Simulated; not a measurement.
# ThAs, r2SCAN: a self-consistent calculation at fixed positions

Program: an electronic-structure code (development build), plane waves with its own PAW datasets. The cell is a known structure type with other elements put in, then strained and with its atoms displaced. It was generated, and needn't be a real material.

## Input

Lengths are in Å, energies in eV and positions fractional. Keys for the starting density, mixing and convergence are left out.

```yaml
crystal:
  lattice:
    - [0.132339, 3.06568, 3.018571]
    - [3.188199, 0.086494, 3.064416]
    - [3.225699, 3.149025, 0.048994]
  atoms:
    - { symbol: Th, position: [0.042844, 0.976223, 0.885196] }
    - { symbol: As, position: [0.535785, 0.508088, 0.499593] }
kpoints:
  mp_grid: { grid: [5, 5, 5], shift: [0.5, 0.0, 0.0] }
magnetization:
  spin_polarized: false
scf:
  occupations: { method: methfessel_paxton, width: 0.0593 }
  lower_state_search: "off"
hamiltonian:
  pseudopotentials: { kind: paw }
  xc: r2scan
basis:
  ecutwfc: 500
```

## Result

- Free energy: -18111.2992 eV per cell, -9055.6496 eV per atom (its zero depends on the PAW datasets)
- Energy extrapolated to zero smearing: -18111.2991 eV per cell
- Valence electrons: 27
- k-points at the start of the run: 63
- Spin: not polarised

Electrons near each atom are the smooth valence density's integral over a sphere (radii in Å: Th 1.40, As 1.40). The spheres may overlap, only waves up to 11 Å⁻¹ are summed, and the values aren't ionic charges.

| Atom | Electrons |
|---|---|
| Th 1 | 8.55 |
| As 2 | 14.42 |

Long-wave Fourier components of the smooth valence density, as its integral over the cell times exp(-iG·r), in electrons:

| h k l | d, Å | Re | Im |
|---|---|---|---|
| 1 1 1 | 3.648 | -6.61 | 6.15 |
| 0 0 1 | 3.572 | -7.44 | 3.42 |
| 0 1 0 | 3.518 | -6.22 | 1.34 |
| 1 0 0 | 3.449 | -6.10 | 1.18 |
| 0 1 1 | 3.136 | 13.0 | 2.63 |
| 1 0 1 | 3.061 | 13.5 | -0.56 |
| 1 1 0 | 3.016 | 13.6 | -3.22 |
| 1 1 2 | 2.253 | 8.16 | -0.46 |
| 1 2 1 | 2.208 | 8.63 | -1.40 |
| 0 1 -1 | 2.148 | 8.87 | -1.19 |
| 2 1 1 | 2.148 | 8.11 | -3.20 |
| 1 0 -1 | 2.141 | 8.21 | -2.91 |
| 1 -1 0 | 2.133 | 8.70 | -1.88 |
| 1 2 2 | 1.926 | -6.32 | 3.08 |

This state isn't known to be the ground state.
